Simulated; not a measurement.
# Fe2Sb3Sm, r2SCAN: a self-consistent calculation at fixed positions

Program: an electronic-structure code (development build), plane waves with its own PAW datasets. The cell is a crystal's, with a point defect. It was generated, and needn't be a real material.

## Input

Lengths are in Å, energies in eV and positions fractional. Keys for the starting density, mixing and convergence are left out.

```yaml
crystal:
  lattice:
    - [5.763283, 0.041066, 0.073835]
    - [0.046028, 6.661167, 0.029132]
    - [0.040473, 0.014248, 3.226958]
  atoms:
    - { symbol: Fe, position: [0.002877, 0.988108, 0.985151] }
    - { symbol: Fe, position: [0.506884, 0.453303, 0.531055] }
    - { symbol: Sb, position: [0.160851, 0.375938, 0.039194] }
    - { symbol: Sm, position: [0.835206, 0.634562, 0.938181] }
    - { symbol: Sb, position: [0.680064, 0.126721, 0.438624] }
    - { symbol: Sb, position: [0.314895, 0.853138, 0.527693] }
kpoints:
  mp_grid: { grid: [3, 3, 6], shift: [0.5, 0.0, 0.0] }
magnetization:
  spin_polarized: false
scf:
  occupations: { method: fermi_dirac }
  lower_state_search: standard
hamiltonian:
  pseudopotentials: { kind: paw }
  xc: r2scan
basis:
  ecutwfc: 500
```

## Result

- Free energy: -36719.1464 eV per cell, -6119.8577 eV per atom (its zero depends on the PAW datasets)
- Energy extrapolated to zero smearing: -36719.0073 eV per cell
- Valence electrons: 93
- k-points at the start of the run: 28
- Spin: not polarised

Electrons near each atom are the smooth valence density's integral over a sphere (radii in Å: Fe 1.40, Sb 1.40, Sm 1.40). The spheres may overlap, only waves up to 11 Å⁻¹ are summed, and the values aren't ionic charges.

| Atom | Electrons |
|---|---|
| Fe 1 | 15.91 |
| Fe 2 | 15.84 |
| Sb 3 | 13.33 |
| Sm 4 | 14.09 |
| Sb 5 | 13.27 |
| Sb 6 | 13.22 |

Long-wave Fourier components of the smooth valence density, as its integral over the cell times exp(-iG·r), in electrons:

| h k l | d, Å | Re | Im |
|---|---|---|---|
| 0 1 0 | 6.660 | -0.80 | -1.12 |
| 1 0 0 | 5.761 | 3.06 | 0.74 |
| 1 1 0 | 4.388 | 13.8 | 5.28 |
| 1 -1 0 | 4.328 | 10.5 | -4.66 |
| 0 2 0 | 3.330 | 18.4 | 8.38 |
| 0 0 1 | 3.226 | -0.01 | 2.74 |
| 0 1 1 | 2.913 | -6.92 | -0.08 |
| 1 2 0 | 2.901 | 32.0 | -2.52 |
| 0 1 -1 | 2.894 | 6.74 | 5.92 |
| 2 0 0 | 2.881 | 3.40 | -2.17 |
| 1 -2 0 | 2.866 | -26.8 | 5.05 |
| 1 0 1 | 2.846 | 36.9 | -0.45 |
| 1 0 -1 | 2.785 | 36.7 | -0.72 |
| 2 1 0 | 2.658 | -20.8 | -2.81 |

This state isn't known to be the ground state.
